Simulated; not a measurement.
# Dy4S8Te2Cu2, r2SCAN +U: a self-consistent calculation at fixed positions

Program: an electronic-structure code (development build), plane waves with its own PAW datasets. The cell is a known structure type with other elements put in, at an estimated volume. It was generated, and needn't be a real material.

## Input

Lengths are in Å, energies in eV and positions fractional. Keys for the starting density, mixing and convergence are left out.

```yaml
crystal:
  lattice:
    - [3.90821863, 0.0, 0.0]
    - [1.95410931, -6.67355212, 0.0]
    - [0.0, 0.0, -13.54423411]
  atoms:
    - { symbol: Dy, position: [0.36583, 0.26834, 0.93691] }
    - { symbol: Dy, position: [0.63417, 0.73166, 0.43691] }
    - { symbol: Dy, position: [0.63417, 0.73166, 0.06309] }
    - { symbol: Dy, position: [0.36583, 0.26834, 0.56309] }
    - { symbol: S, position: [0.0, 0.0, 0.0] }
    - { symbol: S, position: [0.0, 0.0, 0.5] }
    - { symbol: Te, position: [0.11032, 0.77936, 0.75] }
    - { symbol: Te, position: [0.88968, 0.22064, 0.25] }
    - { symbol: S, position: [0.43042, 0.13916, 0.75] }
    - { symbol: S, position: [0.56958, 0.86084, 0.25] }
    - { symbol: S, position: [0.26343, 0.47314, 0.39051] }
    - { symbol: S, position: [0.73657, 0.52686, 0.89051] }
    - { symbol: S, position: [0.73657, 0.52686, 0.60949] }
    - { symbol: S, position: [0.26343, 0.47314, 0.10949] }
    - { symbol: Cu, position: [0.8366, 0.3268, 0.75] }
    - { symbol: Cu, position: [0.1634, 0.6732, 0.25] }
kpoints:
  mp_grid: { grid: [5, 3, 2], shift: [0.5, 0.0, 0.5] }
magnetization:
  spin_polarized: false
scf:
  occupations: { method: fermi_dirac, width: 0.0505 }
hamiltonian:
  pseudopotentials: { kind: paw }
  xc: r2scan
  hubbard:
    projectors: all-electron-ortho-atomic
    sites:
      - { species: Cu, l: d, u_eff: 2.2 }
      - { species: Dy, l: f, u_eff: 2.31 }
basis:
  ecutwfc: 500
```

## Result

- Free energy: -76966.2582 eV per cell, -4810.3911 eV per atom (its zero depends on the PAW datasets)
- Energy extrapolated to zero smearing: -76966.1589 eV per cell
- Valence electrons: 198
- k-points at the start of the run: 15 (the crystal's symmetry wasn't imposed)
- Spin: not polarised

Electrons near each atom are the smooth valence density's integral over a sphere (radii in Å: Dy 1.40, S 1.32, Te 1.40, Cu 1.40). The spheres may overlap, only waves up to 11 Å⁻¹ are summed, and the values aren't ionic charges.

| Atom | Electrons |
|---|---|
| Dy 1 | 17.87 |
| Dy 2 | 17.87 |
| Dy 3 | 17.87 |
| Dy 4 | 17.87 |
| S 5 | 5.37 |
| S 6 | 5.38 |
| Te 7 | 13.77 |
| Te 8 | 13.77 |
| S 9 | 5.44 |
| S 10 | 5.44 |
| S 11 | 5.45 |
| S 12 | 5.45 |
| S 13 | 5.45 |
| S 14 | 5.45 |
| Cu 15 | 18.78 |
| Cu 16 | 18.78 |

Eigenvalues of the Hubbard occupation matrices (for one spin):

- Dy 1 4f: 0.00 0.02 0.69 1.00 1.00 1.00 1.00
- Dy 2 4f: 0.00 0.02 0.69 1.00 1.00 1.00 1.00
- Dy 3 4f: 0.00 0.02 0.69 1.00 1.00 1.00 1.00
- Dy 4 4f: 0.00 0.02 0.68 1.00 1.00 1.00 1.00
- Cu 15 3d: 0.96 0.97 0.97 0.98 0.99
- Cu 16 3d: 0.96 0.97 0.97 0.98 0.99

Long-wave Fourier components of the smooth valence density, as its integral over the cell times exp(-iG·r), in electrons:

| h k l | d, Å | Re | Im |
|---|---|---|---|
| 0 0 2 | 6.772 | -9.85 | 0.00 |
| 0 1 0 | 6.674 | -22.9 | 0.00 |
| 0 1 1 | 5.986 | 36.3 | 0.00 |
| 0 1 -1 | 5.986 | -36.3 | 0.00 |
| 0 1 2 | 4.753 | 5.69 | 0.00 |
| 0 1 -2 | 4.753 | 5.69 | 0.00 |
| 1 0 0 | 3.751 | -5.31 | -0.01 |
| 1 1 0 | 3.751 | -5.33 | -0.01 |
| 0 1 3 | 3.739 | 39.0 | 0.00 |
| 0 1 -3 | 3.739 | -39.0 | 0.00 |
| 1 0 1 | 3.615 | -2.54 | -0.01 |
| 1 0 -1 | 3.615 | 2.51 | 0.00 |
| 1 1 1 | 3.615 | 2.53 | 0.00 |
| 1 1 -1 | 3.615 | -2.50 | -0.01 |

This state isn't known to be the ground state.
